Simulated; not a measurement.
# CsNb3O10Ca2, PBE +U: a self-consistent calculation at fixed positions

Program: an electronic-structure code (development build), plane waves with its own PAW datasets. The cell is a known structure type with other elements put in, at an estimated volume. It was generated, and needn't be a real material.

## Input

Lengths are in Å, energies in eV and positions fractional. Keys for the starting density, mixing and convergence are left out.

```yaml
crystal:
  lattice:
    - [3.904775, 0.0, 0.0]
    - [0.0, 3.904775, 0.0]
    - [0.0, 0.0, 15.407191]
  atoms:
    - { symbol: Cs, position: [0.5, 0.5, 0.5] }
    - { symbol: Nb, position: [0.0, 0.0, 0.0] }
    - { symbol: Nb, position: [0.0, 0.0, 0.2788] }
    - { symbol: Nb, position: [0.0, 0.0, 0.7212] }
    - { symbol: O, position: [0.0, 0.5, 0.255] }
    - { symbol: O, position: [0.5, 0.0, 0.255] }
    - { symbol: O, position: [0.0, 0.5, 0.745] }
    - { symbol: O, position: [0.5, 0.0, 0.745] }
    - { symbol: O, position: [0.0, 0.0, 0.125] }
    - { symbol: O, position: [0.0, 0.0, 0.875] }
    - { symbol: O, position: [0.0, 0.0, 0.391] }
    - { symbol: O, position: [0.0, 0.0, 0.609] }
    - { symbol: Ca, position: [0.5, 0.5, 0.146] }
    - { symbol: Ca, position: [0.5, 0.5, 0.854] }
    - { symbol: O, position: [0.0, 0.5, 0.0] }
    - { symbol: O, position: [0.5, 0.0, 0.0] }
kpoints:
  mp_grid: { grid: [5, 5, 2], shift: [0.0, 0.0, 0.0] }
magnetization:
  spin_polarized: false
scf:
  occupations: { method: cold, width: 0.2187 }
  lower_state_search: "off"
hamiltonian:
  pseudopotentials: { kind: paw }
  xc: pbe
  hubbard:
    projectors: all-electron-ortho-atomic
    sites: [{ species: Nb, l: d, u: 3.01, j: 0.66 }]
basis:
  ecutwfc: 420
```

## Result

- Free energy: -28647.3757 eV per cell, -1790.4610 eV per atom (its zero depends on the PAW datasets)
- Energy extrapolated to zero smearing: -28647.3757 eV per cell
- Valence electrons: 128
- k-points at the start of the run: 12
- Spin: not polarised

Electrons near each atom are the smooth valence density's integral over a sphere (radii in Å: Cs 1.40, Nb 1.40, O 0.95, Ca 1.40). The spheres may overlap, only waves up to 11 Å⁻¹ are summed, and the values aren't ionic charges.

| Atom | Electrons |
|---|---|
| Cs 1 | 6.69 |
| Nb 2 | 12.40 |
| Nb 3 | 12.38 |
| Nb 4 | 12.38 |
| O 5 | 5.80 |
| O 6 | 5.80 |
| O 7 | 5.80 |
| O 8 | 5.80 |
| O 9 | 5.74 |
| O 10 | 5.74 |
| O 11 | 5.78 |
| O 12 | 5.78 |
| Ca 13 | 8.34 |
| Ca 14 | 8.34 |
| O 15 | 5.82 |
| O 16 | 5.82 |

Eigenvalues of the Hubbard occupation matrices (for one spin):

- Nb 2 4d: 0.27 0.30 0.30 0.35 0.37
- Nb 3 4d: 0.24 0.31 0.31 0.34 0.37
- Nb 4 4d: 0.24 0.31 0.31 0.34 0.37

Long-wave Fourier components of the smooth valence density, as the integral over the cell of the density times exp(-iG·r), in electrons:

| h k l | d, Å | Re | Im |
|---|---|---|---|
| 0 0 1 | 15.407 | 21.6 | 0.00 |
| 0 0 2 | 7.704 | -16.4 | 0.00 |
| 0 0 3 | 5.136 | 10.2 | 0.00 |
| 0 1 0 | 3.905 | 27.8 | 0.00 |
| 1 0 0 | 3.905 | 27.8 | 0.00 |
| 0 0 4 | 3.852 | 24.4 | 0.00 |
| 0 1 1 | 3.785 | 0.90 | 0.00 |
| 0 1 -1 | 3.785 | 0.90 | 0.00 |
| 1 0 1 | 3.785 | 0.90 | 0.00 |
| 1 0 -1 | 3.785 | 0.90 | 0.00 |
| 0 1 2 | 3.483 | -5.22 | 0.00 |
| 0 1 -2 | 3.483 | -5.22 | 0.00 |
| 1 0 2 | 3.483 | -5.22 | 0.00 |
| 1 0 -2 | 3.483 | -5.22 | 0.00 |

This state isn't known to be the ground state.
